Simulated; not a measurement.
# Co2Ge2Nd, LDA: a self-consistent calculation at fixed positions

Program: an electronic-structure code (development build), plane waves with its own PAW datasets. The cell is a crystal's, with a point defect. It was generated, and needn't be a real material.

## Input

Lengths are in Å, energies in eV and positions fractional. Keys for the starting density, mixing and convergence are left out.

```yaml
crystal:
  lattice:
    - [4.214294, 0.024797, 0.017811]
    - [0.024797, 4.206683, 0.008075]
    - [0.029321, 0.013293, 6.946888]
  atoms:
    - { symbol: Co, position: [0.000393, 0.989679, 0.006592] }
    - { symbol: Co, position: [0.509603, 0.460482, 0.995051] }
    - { symbol: Ge, position: [0.982028, 0.600388, 0.831064] }
    - { symbol: Ge, position: [0.53167, 0.984473, 0.213459] }
    - { symbol: Nd, position: [0.037304, 0.522328, 0.356513] }
kpoints:
  mp_grid: { grid: [4, 4, 3], shift: [0.5, 0.5, 0.0] }
magnetization:
  spin_polarized: false
scf:
  occupations: { method: fermi_dirac }
  lower_state_search: "off"
hamiltonian:
  pseudopotentials: { kind: paw }
  xc: lda
basis:
  ecutwfc: 420
```

## Result

- Free energy: -25698.3739 eV per cell, -5139.6748 eV per atom (its zero depends on the PAW datasets)
- Energy extrapolated to zero smearing: -25697.9631 eV per cell
- Valence electrons: 76
- k-points at the start of the run: 24
- Spin: not polarised

Electrons near each atom are the smooth valence density's integral over a sphere (radii in Å: Co 1.39, Ge 1.40, Nd 1.40). The spheres may overlap, only waves up to 11 Å⁻¹ are summed, and the values aren't ionic charges.

| Atom | Electrons |
|---|---|
| Co 1 | 16.79 |
| Co 2 | 16.50 |
| Ge 3 | 13.25 |
| Ge 4 | 13.08 |
| Nd 5 | 11.51 |

Long-wave Fourier components of the smooth valence density, as its integral over the cell times exp(-iG·r), in electrons:

| h k l | d, Å | Re | Im |
|---|---|---|---|
| 0 0 1 | 6.947 | 33.9 | -10.7 |
| 1 0 0 | 4.214 | 8.96 | 2.27 |
| 0 1 0 | 4.206 | -6.35 | 6.52 |
| 1 0 1 | 3.616 | -2.45 | 15.3 |
| 0 1 1 | 3.604 | 0.07 | -12.4 |
| 0 1 -1 | 3.592 | 6.85 | 12.7 |
| 1 0 -1 | 3.590 | -1.44 | -9.25 |
| 0 0 2 | 3.473 | 9.97 | 11.4 |
| 1 1 0 | 2.995 | 0.76 | 11.4 |
| 1 -1 0 | 2.960 | 1.65 | -7.78 |
| 1 1 1 | 2.759 | 19.9 | 10.2 |
| 1 1 -1 | 2.741 | 22.6 | -1.84 |
| 1 -1 1 | 2.726 | 30.2 | -0.31 |
| 1 -1 -1 | 2.720 | 13.2 | -14.1 |

This state isn't known to be the ground state.
